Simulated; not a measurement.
# Ba3Se2O6, a composed functional: a self-consistent calculation at fixed positions

Program: an electronic-structure code (development build), plane waves with its own PAW datasets. The cell is a known structure type with other elements put in, then strained and with its atoms displaced. It was generated, and needn't be a real material.

## Input

Lengths are in Å, energies in eV and positions fractional. Keys for the starting density, mixing and convergence are left out.

```yaml
crystal:
  lattice:
    - [0.033259, 4.172791, 0.023352]
    - [4.18092, 0.033259, 0.064659]
    - [1.939497, 2.042497, -10.751068]
  atoms:
    - { symbol: Ba, position: [0.495273, 0.495849, 0.996859] }
    - { symbol: Ba, position: [0.316294, 0.318472, 0.364828] }
    - { symbol: Ba, position: [0.690391, 0.677769, 0.63464] }
    - { symbol: Se, position: [0.090194, 0.100582, 0.800676] }
    - { symbol: Se, position: [0.894047, 0.903636, 0.203407] }
    - { symbol: O, position: [0.584763, 0.088864, 0.83034] }
    - { symbol: O, position: [0.084745, 0.589444, 0.831693] }
    - { symbol: O, position: [0.419883, 0.912123, 0.168659] }
    - { symbol: O, position: [0.921201, 0.42493, 0.16818] }
    - { symbol: O, position: [0.203043, 0.206829, 0.599832] }
    - { symbol: O, position: [0.799478, 0.793168, 0.400383] }
kpoints:
  mp_grid: { grid: [5, 4, 2], shift: [0.5, 0.5, 0.5] }
magnetization:
  spin_polarized: false
scf:
  occupations: { method: gaussian, width: 0.1307 }
  lower_state_search: "off"
hamiltonian:
  pseudopotentials: { kind: paw }
  xc: { exchange: r2scan, correlation: pbe }
basis:
  ecutwfc: 500
```

## Result

- Free energy: -32260.7261 eV per cell, -2932.7933 eV per atom (its zero depends on the PAW datasets)
- Energy extrapolated to zero smearing: -32260.7019 eV per cell
- Valence electrons: 98
- k-points at the start of the run: 20
- Spin: not polarised

Electrons near each atom are the smooth valence density's integral over a sphere (radii in Å: Ba 1.40, Se 1.40, O 0.95). The spheres may overlap, only waves up to 11 Å⁻¹ are summed, and the values aren't ionic charges.

| Atom | Electrons |
|---|---|
| Ba 1 | 7.40 |
| Ba 2 | 7.36 |
| Ba 3 | 7.36 |
| Se 4 | 15.00 |
| Se 5 | 15.00 |
| O 6 | 5.63 |
| O 7 | 5.62 |
| O 8 | 5.62 |
| O 9 | 5.61 |
| O 10 | 5.59 |
| O 11 | 5.60 |

Long-wave Fourier components of the smooth valence density, as its integral over the cell times exp(-iG·r), in electrons:

| h k l | d, Å | Re | Im |
|---|---|---|---|
| 0 0 1 | 10.791 | 8.35 | 0.07 |
| 0 0 2 | 5.395 | -25.5 | 0.77 |
| 0 1 0 | 4.127 | 13.1 | -0.12 |
| 1 0 0 | 4.105 | 14.1 | 0.84 |
| 1 0 1 | 4.088 | 13.2 | 0.47 |
| 0 1 1 | 4.079 | 14.3 | -0.41 |
| 0 1 -1 | 3.663 | -11.4 | 0.06 |
| 1 0 -1 | 3.626 | -11.1 | -0.64 |
| 0 0 3 | 3.597 | -23.4 | 0.95 |
| 1 0 2 | 3.592 | -11.8 | -0.58 |
| 0 1 2 | 3.566 | -11.9 | 0.15 |
| 0 1 -2 | 3.050 | -22.0 | -0.54 |
| 1 0 -2 | 3.016 | -21.5 | -1.50 |
| 1 0 3 | 2.984 | -21.0 | -0.42 |

This state isn't known to be the ground state.
